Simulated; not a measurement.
# MoKRbF6, a composed functional +U: a self-consistent calculation at fixed positions

Program: an electronic-structure code (development build), plane waves with its own PAW datasets. The cell is a crystal's, with a point defect. It was generated, and needn't be a real material.

## Input

Lengths are in Å, energies in eV and positions fractional. Keys for the starting density, mixing and convergence are left out.

```yaml
crystal:
  lattice:
    - [0.048947, 4.437569, 4.660176]
    - [4.389614, 0.156124, 4.553]
    - [4.554302, 4.49508, -0.008564]
  atoms:
    - { symbol: Mo, position: [0.980902, 0.0126, 0.009248] }
    - { symbol: K, position: [0.508186, 0.499289, 0.51254] }
    - { symbol: Rb, position: [0.236369, 0.305105, 0.223084] }
    - { symbol: F, position: [0.757226, 0.179565, 0.258075] }
    - { symbol: F, position: [0.266871, 0.760977, 0.197258] }
    - { symbol: F, position: [0.238699, 0.796968, 0.783588] }
    - { symbol: F, position: [0.76448, 0.20083, 0.779257] }
    - { symbol: F, position: [0.226947, 0.243821, 0.781351] }
    - { symbol: F, position: [0.813311, 0.764577, 0.209994] }
kpoints:
  mp_grid: { grid: [4, 4, 4], shift: [0.0, 0.5, 0.5] }
magnetization:
  spin_polarized: false
scf:
  occupations: { method: fermi_dirac }
  lower_state_search: "off"
hamiltonian:
  pseudopotentials: { kind: paw }
  xc: { exchange: r2scan, correlation: pbesol }
  hubbard:
    projectors: all-electron-ortho-atomic
    sites: [{ species: Mo, l: d, u_eff: 1.07 }]
basis:
  ecutwfc: 500
```

## Result

- Free energy: -14679.2056 eV per cell, -1631.0228 eV per atom (its zero depends on the PAW datasets)
- Energy extrapolated to zero smearing: -14679.1717 eV per cell
- Valence electrons: 74
- k-points at the start of the run: 32
- Spin: not polarised

Electrons near each atom are the smooth valence density's integral over a sphere (radii in Å: Mo 1.40, K 1.40, Rb 1.40, F 0.96). The spheres may overlap, only waves up to 11 Å⁻¹ are summed, and the values aren't ionic charges.

| Atom | Electrons |
|---|---|
| Mo 1 | 12.89 |
| K 2 | 7.94 |
| Rb 3 | 7.46 |
| F 4 | 6.78 |
| F 5 | 6.74 |
| F 6 | 6.76 |
| F 7 | 6.77 |
| F 8 | 6.72 |
| F 9 | 6.79 |

Eigenvalues of the Hubbard occupation matrices (for one spin):

- Mo 1 4d: 0.21 0.21 0.26 0.29 0.95

Long-wave Fourier components of the smooth valence density, as its integral over the cell times exp(-iG·r), in electrons:

| h k l | d, Å | Re | Im |
|---|---|---|---|
| 0 0 1 | 5.262 | 12.2 | -6.28 |
| 1 1 1 | 5.250 | 11.6 | 6.84 |
| 1 0 0 | 5.165 | 8.30 | -5.45 |
| 0 1 0 | 5.006 | 9.30 | -6.24 |
| 1 1 0 | 4.609 | 23.6 | 4.85 |
| 0 1 1 | 4.442 | 24.4 | 2.36 |
| 1 0 1 | 4.384 | 23.4 | -4.21 |
| 1 0 -1 | 3.241 | 7.76 | -0.79 |
| 2 1 1 | 3.213 | 6.75 | 2.20 |
| 1 1 2 | 3.199 | 8.39 | -2.54 |
| 1 2 1 | 3.157 | 8.79 | 0.58 |
| 0 1 -1 | 3.141 | 6.34 | 0.39 |
| 1 -1 0 | 3.047 | 6.46 | 4.92 |
| 2 1 0 | 2.782 | -7.73 | 6.93 |

This state isn't known to be the ground state.
